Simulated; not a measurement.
# Mn2Cl4, a composed functional: a self-consistent calculation at fixed positions

Program: an electronic-structure code (development build), plane waves with its own PAW datasets. The cell is a known structure type with other elements put in, then strained and with its atoms displaced. It was generated, and needn't be a real material.

## Input

Lengths are in Å, energies in eV and positions fractional. Keys for the starting density, mixing and convergence are left out.

```yaml
crystal:
  lattice:
    - [6.209398, -0.020814, 0.003203]
    - [-0.021756, 6.489123, 0.00048]
    - [0.002111, 0.000303, 4.101985]
  atoms:
    - { symbol: Mn, position: [0.001973, 0.999476, 0.001773], spin: 4.5 }
    - { symbol: Mn, position: [0.493687, 0.503314, 0.498471], spin: -4.5 }
    - { symbol: Cl, position: [0.263801, 0.340498, 0.001569], spin: 0.0 }
    - { symbol: Cl, position: [0.735703, 0.649255, 0.009375], spin: 0.0 }
    - { symbol: Cl, position: [0.763742, 0.156042, 0.498256], spin: 0.0 }
    - { symbol: Cl, position: [0.230423, 0.838292, 0.485761], spin: 0.0 }
kpoints:
  mp_grid: { grid: [2, 2, 3], shift: [0, 0, 0] }
magnetization:
  spin_polarized: true
scf:
  occupations: { method: fermi_dirac }
hamiltonian:
  pseudopotentials: { kind: paw }
  xc:
    exchange: pbe
    correlation: pbe
    exx: { coeff: 0.376, omega: 0.304 }
basis:
  ecutwfc: 420
```

## Result

The hybrid ran on the mesh above. Its free energy and density were then corrected to a 3×3×5 mesh, by adding the change that a PBE run showed between the two meshes.

- Free energy: -12127.0779 eV per cell, -2021.1796 eV per atom (its zero depends on the PAW datasets)
- Valence electrons: 58
- k-points at the start of the run: 8
- Spin: collinear
- Total spin moment of the cell: about 0.0 μB

Electrons near each atom are the smooth valence density's integral over a sphere (radii in Å: Mn 1.40, Cl 1.28). The spheres may overlap, only waves up to 11 Å⁻¹ are summed, and the values aren't ionic charges. The spin moments are the program's own, from other spheres that don't overlap.

| Atom | Electrons | Spin moment, μB |
|---|---|---|
| Mn 1 | 13.45 | 4.66 |
| Mn 2 | 13.46 | -4.67 |
| Cl 3 | 6.22 | -0.01 |
| Cl 4 | 6.22 | -0.01 |
| Cl 5 | 6.21 | 0.01 |
| Cl 6 | 6.23 | 0.01 |

Long-wave Fourier components of the smooth valence density, as the integral over the cell of the density times exp(-iG·r), in electrons:

| h k l | d, Å | Re | Im |
|---|---|---|---|
| 0 1 0 | 6.489 | -0.29 | 0.21 |
| 1 0 0 | 6.209 | 0.21 | -0.64 |
| 1 -1 0 | 4.501 | 25.1 | 0.27 |
| 1 1 0 | 4.471 | 25.4 | 0.18 |
| 0 0 1 | 4.102 | 0.01 | -1.10 |
| 0 1 1 | 3.467 | 13.1 | -0.50 |
| 0 1 -1 | 3.467 | 12.1 | -0.35 |
| 1 0 1 | 3.424 | 20.0 | 0.21 |
| 1 0 -1 | 3.421 | 20.3 | 0.30 |
| 0 2 0 | 3.244 | 15.4 | -0.67 |
| 2 0 0 | 3.105 | 6.43 | 0.28 |
| 1 -1 1 | 3.033 | 11.6 | -1.14 |
| 1 -1 -1 | 3.031 | 12.1 | -0.83 |
| 1 1 1 | 3.024 | -12.1 | -1.07 |

This state isn't known to be the ground state. The atoms' spin moments are those before the correction to the finer mesh.
